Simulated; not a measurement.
# V3Fe, PBE: a self-consistent calculation at fixed positions

Program: an electronic-structure code (development build), plane waves with its own PAW datasets. The cell is a known structure type with other elements put in, at an estimated volume. It was generated, and needn't be a real material.

## Input

Lengths are in Å, energies in eV and positions fractional. Keys for the starting density, mixing and convergence are left out.

```yaml
crystal:
  lattice:
    - [3.886539, 0.0, 0.0]
    - [0.0, 3.886539, 0.0]
    - [0.0, 0.0, 3.886539]
  atoms:
    - { symbol: V, position: [0.0, 0.5, 0.5] }
    - { symbol: V, position: [0.5, 0.0, 0.5] }
    - { symbol: V, position: [0.5, 0.5, 0.0] }
    - { symbol: Fe, position: [0.0, 0.0, 0.0] }
kpoints:
  mp_grid: { grid: [5, 5, 5], shift: [0.0, 0.0, 0.0] }
magnetization:
  spin_polarized: false
scf:
  occupations: { method: fermi_dirac }
  lower_state_search: "off"
hamiltonian:
  pseudopotentials: { kind: paw }
  xc: pbe
basis:
  ecutwfc: 420
```

## Result

- Free energy: -13216.7177 eV per cell, -3304.1794 eV per atom (its zero depends on the PAW datasets)
- Energy extrapolated to zero smearing: -13216.5754 eV per cell
- Valence electrons: 55
- k-points at the start of the run: 10
- Spin: not polarised

Electrons near each atom are the smooth valence density's integral over a sphere (radii in Å: V 1.40, Fe 1.40). The spheres may overlap, only waves up to 11 Å⁻¹ are summed, and the values aren't ionic charges.

| Atom | Electrons |
|---|---|
| V 1 | 12.18 |
| V 2 | 12.18 |
| V 3 | 12.18 |
| Fe 4 | 15.72 |

Long-wave Fourier components of the smooth valence density, as its integral over the cell times exp(-iG·r), in electrons:

| h k l | d, Å | Re | Im |
|---|---|---|---|
| 0 0 1 | 3.886 | 3.20 | 0.00 |
| 0 1 0 | 3.886 | 3.20 | 0.00 |
| 1 0 0 | 3.886 | 3.20 | 0.00 |
| 0 1 1 | 2.748 | 3.09 | 0.00 |
| 0 1 -1 | 2.748 | 3.09 | 0.00 |
| 1 0 1 | 2.748 | 3.09 | 0.00 |
| 1 0 -1 | 2.748 | 3.09 | 0.00 |
| 1 1 0 | 2.748 | 3.09 | 0.00 |
| 1 -1 0 | 2.748 | 3.09 | 0.00 |
| 1 1 1 | 2.244 | 28.5 | 0.00 |
| 1 1 -1 | 2.244 | 28.5 | 0.00 |
| 1 -1 1 | 2.244 | 28.5 | 0.00 |
| 1 -1 -1 | 2.244 | 28.5 | 0.00 |
| 0 0 2 | 1.943 | 24.5 | 0.00 |

This state isn't known to be the ground state.
